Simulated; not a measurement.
# Cl3C2H6, a composed functional: a self-consistent calculation at fixed positions

Program: an electronic-structure code (development build), plane waves with its own PAW datasets. The system is an isolated atom, molecule or cluster in a periodic box.

## Input

Lengths are in Å, energies in eV and positions fractional. Keys for the starting density, mixing and convergence are left out.

```yaml
crystal:
  lattice:
    - [11.541693, 0.0, 0.0]
    - [0.0, 11.541693, 0.0]
    - [0.0, 0.0, 11.541693]
  atoms:
    - { symbol: Cl, position: [0.5, 0.5, 0.5] }
    - { symbol: C, position: [0.589605426, 0.589605426, 0.589605426] }
    - { symbol: H, position: [0.571203464, 0.571203464, 0.680389184] }
    - { symbol: H, position: [0.680389184, 0.571203464, 0.571203464] }
    - { symbol: H, position: [0.571203464, 0.680389184, 0.571203464] }
    - { symbol: C, position: [0.589605426, 0.410394574, 0.410394574] }
    - { symbol: H, position: [0.643993944, 0.356006056, 0.465191776] }
    - { symbol: H, position: [0.534808224, 0.356006056, 0.356006056] }
    - { symbol: H, position: [0.643993944, 0.465191776, 0.356006056] }
    - { symbol: Cl, position: [0.39753445, 0.60246555, 0.39753445] }
    - { symbol: Cl, position: [0.39753445, 0.39753445, 0.60246555] }
kpoints:
  mp_grid: { grid: [1, 1, 1], shift: [0.0, 0.0, 0.0] }
magnetization:
  spin_polarized: true
scf:
  occupations: { method: fermi_dirac }
hamiltonian:
  pseudopotentials: { kind: paw }
  xc: { exchange: b88, correlation: lyp }
basis:
  ecutwfc: 420
```

## Result

- Free energy: -3847.4640 eV per cell, -349.7695 eV per atom (its zero depends on the PAW datasets)
- Energy extrapolated to zero smearing: -3847.4493 eV per cell
- Valence electrons: 35
- k-points at the start of the run: 1
- Spin: collinear
- Total spin moment of the cell: about 0.9 μB

Electrons near each atom are the smooth valence density's integral over a sphere (radii in Å: Cl 1.28, C 1.06, H 0.66). The spheres may overlap, only waves up to 11 Å⁻¹ are summed, and the values aren't ionic charges. The spin moments are the program's own, from other spheres that don't overlap.

| Atom | Electrons | Spin moment, μB |
|---|---|---|
| Cl 1 | 6.92 | 0.20 |
| C 2 | 4.49 | 0.00 |
| H 3 | 0.87 | 0.01 |
| H 4 | 0.87 | 0.00 |
| H 5 | 0.87 | 0.01 |
| C 6 | 4.48 | 0.00 |
| H 7 | 0.87 | 0.01 |
| H 8 | 0.86 | 0.00 |
| H 9 | 0.87 | 0.01 |
| Cl 10 | 6.33 | 0.17 |
| Cl 11 | 6.33 | 0.17 |

Long-wave Fourier components of the smooth valence density, as its integral over the cell times exp(-iG·r), in electrons:

| h k l | d, Å | Re | Im |
|---|---|---|---|
| 0 0 1 | 11.542 | -28.0 | -0.01 |
| 0 1 0 | 11.542 | -28.0 | -0.01 |
| 1 0 0 | 11.542 | -28.0 | -1.02 |
| 0 1 1 | 8.161 | 23.6 | -0.01 |
| 0 1 -1 | 8.161 | 21.6 | 0.00 |
| 1 0 1 | 8.161 | 22.6 | 0.51 |
| 1 0 -1 | 8.161 | 22.6 | 0.53 |
| 1 1 0 | 8.161 | 22.6 | 0.51 |
| 1 -1 0 | 8.161 | 22.6 | 0.53 |
| 1 1 1 | 6.664 | -19.0 | -4.81 |
| 1 1 -1 | 6.664 | -17.8 | 4.37 |
| 1 -1 1 | 6.664 | -17.8 | 4.37 |
| 1 -1 -1 | 6.664 | -18.9 | -4.92 |
| 0 0 2 | 5.771 | 12.6 | 0.03 |

This state isn't known to be the ground state.
